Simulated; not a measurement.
# Mn2Sr2P2, PBEsol: a self-consistent calculation at fixed positions

Program: an electronic-structure code (development build), plane waves with its own PAW datasets. The cell is a known structure type with other elements put in, at an estimated volume. It was generated, and needn't be a real material.

## Input

Lengths are in Å, energies in eV and positions fractional. Keys for the starting density, mixing and convergence are left out.

```yaml
crystal:
  lattice:
    - [4.387673, 0.0, 0.0]
    - [0.0, 4.387673, 0.0]
    - [0.0, 0.0, 7.498932]
  atoms:
    - { symbol: Mn, position: [0.0, 0.0, 0.0] }
    - { symbol: Mn, position: [0.5, 0.5, 0.0] }
    - { symbol: Sr, position: [0.5, 0.0, 0.6665] }
    - { symbol: Sr, position: [0.0, 0.5, 0.3335] }
    - { symbol: P, position: [0.5, 0.0, 0.2056] }
    - { symbol: P, position: [0.0, 0.5, 0.7944] }
kpoints:
  mp_grid: { grid: [4, 4, 3], shift: [0.0, 0.0, 0.5] }
magnetization:
  spin_polarized: false
scf:
  occupations: { method: gaussian, width: 0.0351 }
  lower_state_search: "off"
hamiltonian:
  pseudopotentials: { kind: paw }
  xc: pbesol
basis:
  ecutwfc: 420
```

## Result

- Free energy: -16202.1117 eV per cell, -2700.3520 eV per atom (its zero depends on the PAW datasets)
- Energy extrapolated to zero smearing: -16202.1074 eV per cell
- Valence electrons: 60
- k-points at the start of the run: 12
- Spin: not polarised

Electrons near each atom are the smooth valence density's integral over a sphere (radii in Å: Mn 1.40, Sr 1.40, P 1.39). The spheres may overlap, only waves up to 11 Å⁻¹ are summed, and the values aren't ionic charges.

| Atom | Electrons |
|---|---|
| Mn 1 | 14.14 |
| Mn 2 | 14.14 |
| Sr 3 | 8.05 |
| Sr 4 | 8.05 |
| P 5 | 4.32 |
| P 6 | 4.32 |

Long-wave Fourier components of the smooth valence density, as its integral over the cell times exp(-iG·r), in electrons:

| h k l | d, Å | Re | Im |
|---|---|---|---|
| 0 0 1 | 7.499 | 22.0 | 0.00 |
| 0 1 1 | 3.787 | 0.00 | 5.01 |
| 0 1 -1 | 3.787 | 0.00 | -5.01 |
| 1 0 1 | 3.787 | 0.00 | -5.01 |
| 1 0 -1 | 3.787 | 0.00 | 5.01 |
| 0 0 2 | 3.749 | 12.9 | 0.00 |
| 1 1 0 | 3.103 | 7.75 | 0.00 |
| 1 -1 0 | 3.103 | 7.75 | 0.00 |
| 1 1 1 | 2.867 | 23.8 | 0.00 |
| 1 1 -1 | 2.867 | 23.8 | 0.00 |
| 1 -1 1 | 2.867 | 23.8 | 0.00 |
| 1 -1 -1 | 2.867 | 23.8 | 0.00 |
| 0 1 2 | 2.850 | 0.00 | -9.01 |
| 0 1 -2 | 2.850 | 0.00 | 9.01 |

This state isn't known to be the ground state.
